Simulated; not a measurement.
# Cu2Pr7, a composed functional: a self-consistent calculation at fixed positions

Program: an electronic-structure code (development build), plane waves with its own PAW datasets. The cell is a known structure type with other elements put in, at an estimated volume. It was generated, and needn't be a real material.

## Input

Lengths are in Å, energies in eV and positions fractional. Keys for the starting density, mixing and convergence are left out.

```yaml
crystal:
  lattice:
    - [5.62426132, 0.0, 0.0]
    - [-2.81213066, 4.87075745, 0.0]
    - [0.0, 0.0, 10.16770819]
  atoms:
    - { symbol: Cu, position: [0.3333, 0.6667, 0.25] }
    - { symbol: Cu, position: [0.6667, 0.3333, 0.75] }
    - { symbol: Pr, position: [0.3333, 0.6667, 0.917] }
    - { symbol: Pr, position: [0.6667, 0.3333, 0.083] }
    - { symbol: Pr, position: [0.3333, 0.6667, 0.583] }
    - { symbol: Pr, position: [0.6667, 0.3333, 0.417] }
    - { symbol: Pr, position: [0.0, 0.0, 0.333] }
    - { symbol: Pr, position: [0.0, 0.0, 0.667] }
    - { symbol: Pr, position: [0.0, 0.0, 0.0] }
kpoints:
  mp_grid: { grid: [4, 4, 2], shift: [0.0, 0.0, 0.0] }
magnetization:
  spin_polarized: false
scf:
  occupations: { method: methfessel_paxton, width: 0.2015 }
  lower_state_search: "off"
hamiltonian:
  pseudopotentials: { kind: paw }
  xc: { exchange: { slater: 0.56, rpbe: 0.44 }, correlation: pbe }
basis:
  ecutwfc: 420
```

## Result

- Free energy: -60726.6788 eV per cell, -6747.4088 eV per atom (its zero depends on the PAW datasets)
- Energy extrapolated to zero smearing: -60726.6452 eV per cell
- Valence electrons: 129
- k-points at the start of the run: 14
- Spin: not polarised

Electrons near each atom are the smooth valence density's integral over a sphere (radii in Å: Cu 1.40, Pr 1.40). The spheres may overlap, only waves up to 11 Å⁻¹ are summed, and the values aren't ionic charges.

| Atom | Electrons |
|---|---|
| Cu 1 | 18.12 |
| Cu 2 | 18.12 |
| Pr 3 | 10.45 |
| Pr 4 | 10.45 |
| Pr 5 | 10.45 |
| Pr 6 | 10.45 |
| Pr 7 | 10.43 |
| Pr 8 | 10.43 |
| Pr 9 | 10.56 |

Long-wave Fourier components of the smooth valence density, as its integral over the cell times exp(-iG·r), in electrons:

| h k l | d, Å | Re | Im |
|---|---|---|---|
| 0 0 1 | 10.168 | 0.06 | 0.00 |
| 0 0 2 | 5.084 | -15.5 | 0.00 |
| 1 0 0 | 4.871 | -7.91 | 0.00 |
| 0 1 0 | 4.871 | -7.91 | 0.00 |
| 1 -1 0 | 4.871 | -7.95 | 0.00 |
| 1 0 1 | 4.393 | -14.4 | 0.00 |
| 1 0 -1 | 4.393 | 14.4 | 0.00 |
| 0 1 1 | 4.393 | 14.4 | 0.00 |
| 0 1 -1 | 4.393 | -14.4 | 0.00 |
| 1 -1 1 | 4.393 | 14.4 | 0.00 |
| 1 -1 -1 | 4.393 | -14.3 | 0.00 |
| 0 1 2 | 3.517 | 8.70 | 0.00 |
| 0 1 -2 | 3.517 | 8.72 | 0.00 |
| 1 0 2 | 3.517 | 8.72 | 0.00 |

This state isn't known to be the ground state.
